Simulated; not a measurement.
# Tm2Se2, PBEsol: a self-consistent calculation at fixed positions

Program: an electronic-structure code (development build), plane waves with its own PAW datasets. The cell is a known structure type with other elements put in, at an estimated volume. It was generated, and needn't be a real material.

## Input

Lengths are in Å, energies in eV and positions fractional. Keys for the starting density, mixing and convergence are left out.

```yaml
crystal:
  lattice:
    - [0.0, 3.011583, 3.011583]
    - [3.011583, 0.0, 3.011583]
    - [6.023166, 6.023166, 0.0]
  atoms:
    - { symbol: Tm, position: [0.5, 0.5, 0.25], spin: 1.27, spin_axis: [0.0, 0.0, 1.0] }
    - { symbol: Se, position: [0.0, 0.0, 0.0] }
    - { symbol: Tm, position: [0.5, 0.5, 0.75], spin: 1.27, spin_axis: [0.86603, 0.0, -0.5] }
    - { symbol: Se, position: [0.0, 0.0, 0.5] }
kpoints:
  mp_grid: { grid: [5, 5, 3], shift: [0.5, 0.5, 0.0] }
magnetization:
  noncollinear: true
  spin_orbit: false
scf:
  occupations: { method: fermi_dirac }
hamiltonian:
  pseudopotentials: { kind: paw }
  xc: pbesol
basis:
  ecutwfc: 420
```

## Result

The moments were held by a constraint that the input above leaves out: spin_locking {"lock_directions": true}.

- Free energy: -36447.2957 eV per cell, -9111.8239 eV per atom (its zero depends on the PAW datasets)
- Energy extrapolated to zero smearing: -36447.0231 eV per cell
- Valence electrons: 78
- k-points at the start of the run: 24
- Spin: spinor wavefunctions
- Total spin moment of the cell: about (1.0, 0.0, 0.6) μB

Electrons near each atom are the smooth valence density's integral over a sphere (radii in Å: Tm 1.40, Se 1.40). The spheres may overlap, only waves up to 11 Å⁻¹ are summed, and the values aren't ionic charges. The spin moments are the program's own, under a smooth weight round each atom that overlaps its neighbours', so an atom can show some of a neighbour's spin and they needn't add up to the total.

| Atom | Electrons | Spin moment (x, y, z), μB |
|---|---|---|
| Tm 1 | 20.83 | 0.00, 0.00, 1.13 |
| Se 2 | 15.09 | 0.00, 0.00, 0.00 |
| Tm 3 | 20.83 | 0.98, 0.00, -0.56 |
| Se 4 | 15.09 | 0.00, 0.00, 0.00 |

Long-wave Fourier components of the smooth valence density, as its integral over the cell times exp(-iG·r), in electrons:

| h k l | d, Å | Re | Im |
|---|---|---|---|
| 0 0 2 | 3.478 | -10.2 | 0.00 |
| 0 1 0 | 3.478 | -10.2 | 0.00 |
| 1 0 0 | 3.478 | -10.2 | 0.00 |
| 1 1 2 | 3.478 | -10.2 | 0.00 |
| 0 1 2 | 3.012 | 53.6 | 0.00 |
| 1 0 2 | 3.012 | 53.6 | 0.00 |
| 1 1 0 | 3.012 | 53.6 | 0.00 |
| 0 1 -2 | 2.130 | 41.3 | 0.00 |
| 1 0 -2 | 2.130 | 41.3 | 0.00 |
| 1 1 4 | 2.130 | 41.3 | 0.00 |
| 1 2 2 | 2.130 | 41.3 | 0.00 |
| 1 -1 0 | 2.130 | 41.3 | 0.00 |
| 2 1 2 | 2.130 | 41.3 | 0.00 |
| 0 1 4 | 1.816 | -7.23 | 0.00 |

An open f shell has many self-consistent states, and a run often ends in a higher one.
